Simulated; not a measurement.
# Bi4Pb2CdS9, r2SCAN: a self-consistent calculation at fixed positions

Program: an electronic-structure code (development build), plane waves with its own PAW datasets. The cell is strained, with displaced atoms. It was generated, and needn't be a real material.

## Input

Lengths are in Å, energies in eV and positions fractional. Keys for the starting density, mixing and convergence are left out.

```yaml
crystal:
  lattice:
    - [0.031206, 4.091053, -0.013387]
    - [6.646259, -1.99435, 0.035053]
    - [2.565837, 0.070024, -15.141278]
  atoms:
    - { symbol: Bi, position: [0.717873, 0.52756, 0.887531] }
    - { symbol: Bi, position: [0.2538, 0.488555, 0.113597] }
    - { symbol: Bi, position: [0.352138, 0.680827, 0.577184] }
    - { symbol: Bi, position: [0.718151, 0.334527, 0.442968] }
    - { symbol: Pb, position: [0.023588, 0.029441, 0.678107] }
    - { symbol: Pb, position: [0.933504, 0.901897, 0.315959] }
    - { symbol: Cd, position: [0.005981, 0.991123, 0.982792] }
    - { symbol: S, position: [0.631211, 0.265096, 0.02991] }
    - { symbol: S, position: [0.339333, 0.700734, 0.962034] }
    - { symbol: S, position: [0.113536, 0.233727, 0.837842] }
    - { symbol: S, position: [0.875796, 0.785559, 0.149648] }
    - { symbol: S, position: [0.044981, 0.993168, 0.499007] }
    - { symbol: S, position: [0.711637, 0.445265, 0.605278] }
    - { symbol: S, position: [0.261874, 0.587617, 0.366576] }
    - { symbol: S, position: [0.450659, 0.813209, 0.725898] }
    - { symbol: S, position: [0.59213, 0.153371, 0.277551] }
kpoints:
  mp_grid: { grid: [5, 3, 2], shift: [0.0, 0.5, 0.0] }
magnetization:
  spin_polarized: false
scf:
  occupations: { method: fermi_dirac }
  lower_state_search: "off"
hamiltonian:
  pseudopotentials: { kind: paw }
  xc: r2scan
basis:
  ecutwfc: 500
```

## Result

- Free energy: -89911.8974 eV per cell, -5619.4936 eV per atom (its zero depends on the PAW datasets)
- Energy extrapolated to zero smearing: -89911.8878 eV per cell
- Valence electrons: 162
- k-points at the start of the run: 16
- Spin: not polarised

Electrons near each atom are the smooth valence density's integral over a sphere (radii in Å: Bi 1.40, Pb 1.40, Cd 1.40, S 1.32). The spheres may overlap, only waves up to 11 Å⁻¹ are summed, and the values aren't ionic charges.

| Atom | Electrons |
|---|---|
| Bi 1 | 12.68 |
| Bi 2 | 12.58 |
| Bi 3 | 12.75 |
| Bi 4 | 12.63 |
| Pb 5 | 12.04 |
| Pb 6 | 11.97 |
| Cd 7 | 18.59 |
| S 8 | 5.28 |
| S 9 | 5.44 |
| S 10 | 5.21 |
| S 11 | 5.19 |
| S 12 | 5.26 |
| S 13 | 5.40 |
| S 14 | 5.26 |
| S 15 | 5.45 |
| S 16 | 5.28 |

Long-wave Fourier components of the smooth valence density, as its integral over the cell times exp(-iG·r), in electrons:

| h k l | d, Å | Re | Im |
|---|---|---|---|
| 0 0 1 | 15.152 | 5.34 | 3.21 |
| 0 0 2 | 7.576 | 24.9 | 1.83 |
| 0 1 0 | 6.572 | 3.14 | 8.72 |
| 0 1 1 | 6.423 | -2.00 | 1.59 |
| 0 1 -1 | 5.700 | 2.91 | -2.46 |
| 0 1 2 | 5.421 | 0.44 | -2.29 |
| 0 0 3 | 5.051 | 21.4 | 8.77 |
| 0 1 -2 | 4.607 | -16.8 | -5.42 |
| 0 1 3 | 4.362 | 21.1 | 12.1 |
| 1 0 0 | 3.921 | 19.8 | 2.92 |
| 1 -1 0 | 3.890 | 22.8 | 0.15 |
| 1 0 1 | 3.848 | 13.0 | -4.70 |
| 1 -1 -1 | 3.807 | 19.4 | -5.46 |
| 0 0 4 | 3.788 | -7.26 | 3.97 |

This state isn't known to be the ground state.
